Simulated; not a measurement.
# F6Br, PBE: a self-consistent calculation at fixed positions

Program: an electronic-structure code (development build), plane waves with its own PAW datasets. The cell is a crystal's, with a point defect. It was generated, and needn't be a real material.

## Input

Lengths are in Å, energies in eV and positions fractional. Keys for the starting density, mixing and convergence are left out.

```yaml
crystal:
  lattice:
    - [2.714467, 3.725276, -0.009849]
    - [2.707516, -3.720218, 0.022754]
    - [-0.016083, 0.029563, -6.696797]
  atoms:
    - { symbol: F, position: [0.118941, 0.883389, 0.031698] }
    - { symbol: F, position: [0.878158, 0.128198, 0.539708] }
    - { symbol: F, position: [0.563608, 0.420467, 0.791195] }
    - { symbol: F, position: [0.43425, 0.574117, 0.280999] }
    - { symbol: F, position: [0.225196, 0.764894, 0.696313] }
    - { symbol: F, position: [0.7707, 0.264547, 0.194029] }
    - { symbol: Br, position: [0.663482, 0.34605, 0.431236] }
kpoints:
  mp_grid: { grid: [4, 4, 3], shift: [0.5, 0.5, 0.0] }
magnetization:
  spin_polarized: false
scf:
  occupations: { method: fermi_dirac, width: 0.045 }
  lower_state_search: "off"
hamiltonian:
  pseudopotentials: { kind: paw }
  xc: pbe
basis:
  ecutwfc: 420
```

## Result

- Free energy: -7617.2354 eV per cell, -1088.1765 eV per atom (its zero depends on the PAW datasets)
- Energy extrapolated to zero smearing: -7617.1511 eV per cell
- Valence electrons: 49
- k-points at the start of the run: 24
- Spin: not polarised

Electrons near each atom are the smooth valence density's integral over a sphere (radii in Å: F 0.96, Br 1.40). The spheres may overlap, only waves up to 11 Å⁻¹ are summed, and the values aren't ionic charges.

| Atom | Electrons |
|---|---|
| F 1 | 6.31 |
| F 2 | 6.64 |
| F 3 | 6.37 |
| F 4 | 6.55 |
| F 5 | 6.32 |
| F 6 | 6.63 |
| Br 7 | 6.71 |

Long-wave Fourier components of the smooth valence density, as its integral over the cell times exp(-iG·r), in electrons:

| h k l | d, Å | Re | Im |
|---|---|---|---|
| 0 0 1 | 6.697 | -4.19 | -1.89 |
| 1 0 0 | 4.387 | -2.80 | 3.45 |
| 0 1 0 | 4.379 | -4.44 | -3.79 |
| 1 -1 0 | 3.723 | -4.92 | -4.31 |
| 0 1 -1 | 3.680 | 6.32 | 3.12 |
| 1 0 1 | 3.672 | 7.01 | -4.32 |
| 1 0 -1 | 3.667 | -4.44 | -6.64 |
| 0 1 1 | 3.650 | -3.55 | 7.40 |
| 0 0 2 | 3.348 | -6.72 | -4.82 |
| 1 -1 1 | 3.266 | 8.06 | -9.54 |
| 1 -1 -1 | 3.242 | -4.74 | -10.1 |
| 1 1 0 | 2.711 | 31.8 | -0.94 |
| 0 1 -2 | 2.671 | 12.7 | 6.56 |
| 1 0 2 | 2.663 | 12.0 | -7.54 |

This state isn't known to be the ground state.
